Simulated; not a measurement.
# Ca4O6Cu2, r2SCAN +U: a self-consistent calculation at fixed positions

Program: an electronic-structure code (development build), plane waves with its own PAW datasets. The cell matches entry 1525978 of the Crystallography Open Database, at 0.983 times its volume per atom.

## Input

Lengths are in Å, energies in eV and positions fractional. Keys for the starting density, mixing and convergence are left out.

```yaml
crystal:
  lattice:
    - [0.0, 0.0, 3.23340109]
    - [12.16005391, 0.0, 0.0]
    - [0.0, 3.74147857, 0.0]
  atoms:
    - { symbol: Ca, position: [0.0, 0.161, 0.5] }
    - { symbol: Ca, position: [0.5, 0.661, 0.0] }
    - { symbol: Ca, position: [0.0, 0.839, 0.5] }
    - { symbol: Ca, position: [0.5, 0.339, 0.0] }
    - { symbol: O, position: [0.0, 0.0, 0.0] }
    - { symbol: O, position: [0.5, 0.5, 0.5] }
    - { symbol: Cu, position: [0.0, 0.0, 0.5], spin: 1.0 }
    - { symbol: Cu, position: [0.5, 0.5, 0.0], spin: -1.0 }
    - { symbol: O, position: [0.0, 0.339, 0.5] }
    - { symbol: O, position: [0.5, 0.839, 0.0] }
    - { symbol: O, position: [0.0, 0.661, 0.5] }
    - { symbol: O, position: [0.5, 0.161, 0.0] }
kpoints:
  mp_grid: { grid: [6, 2, 5], shift: [0.0, 0.0, 0.5] }
magnetization:
  spin_polarized: true
scf:
  occupations: { method: fermi_dirac }
hamiltonian:
  pseudopotentials: { kind: paw }
  xc: r2scan
  hubbard:
    projectors: all-electron-ortho-atomic
    sites: [{ species: Cu, l: d, u_eff: 5.13 }]
basis:
  ecutwfc: 500
```

## Result

- Free energy: -23954.2876 eV per cell, -1996.1906 eV per atom (its zero depends on the PAW datasets)
- Energy extrapolated to zero smearing: -23954.2168 eV per cell
- Valence electrons: 114
- k-points at the start of the run: 24
- Spin: collinear
- Total spin moment of the cell: about -2.0 μB

Electrons near each atom are the smooth valence density's integral over a sphere (radii in Å: Ca 1.40, O 0.95, Cu 1.40). The spheres may overlap, only waves up to 11 Å⁻¹ are summed, and the values aren't ionic charges. The spin moments are the program's own, from other spheres that don't overlap.

| Atom | Electrons | Spin moment, μB |
|---|---|---|
| Ca 1 | 9.21 | 0.00 |
| Ca 2 | 9.21 | 0.00 |
| Ca 3 | 9.21 | 0.00 |
| Ca 4 | 9.21 | 0.00 |
| O 5 | 5.57 | -0.53 |
| O 6 | 5.57 | -0.53 |
| Cu 7 | 19.92 | -0.04 |
| Cu 8 | 19.92 | -0.04 |
| O 9 | 5.63 | -0.22 |
| O 10 | 5.63 | -0.22 |
| O 11 | 5.63 | -0.22 |
| O 12 | 5.63 | -0.22 |

Long-wave Fourier components of the smooth valence density, as its integral over the cell times exp(-iG·r), in electrons:

| h k l | d, Å | Re | Im |
|---|---|---|---|
| 0 2 0 | 6.080 | 21.8 | 0.00 |
| 0 1 1 | 3.576 | -24.2 | 0.00 |
| 0 1 -1 | 3.576 | -24.2 | 0.00 |
| 1 1 0 | 3.125 | 41.4 | 0.00 |
| 1 -1 0 | 3.125 | 41.4 | 0.00 |
| 0 4 0 | 3.040 | 12.7 | 0.00 |
| 0 3 1 | 2.749 | -16.0 | 0.00 |
| 0 3 -1 | 2.749 | -16.0 | 0.00 |
| 1 3 0 | 2.528 | 31.2 | 0.00 |
| 1 -3 0 | 2.528 | 31.2 | 0.00 |
| 1 0 1 | 2.446 | -53.1 | 0.00 |
| 1 0 -1 | 2.446 | -53.1 | 0.00 |
| 1 2 1 | 2.270 | -4.55 | 0.00 |
| 1 2 -1 | 2.270 | -4.55 | 0.00 |

This state isn't known to be the ground state.
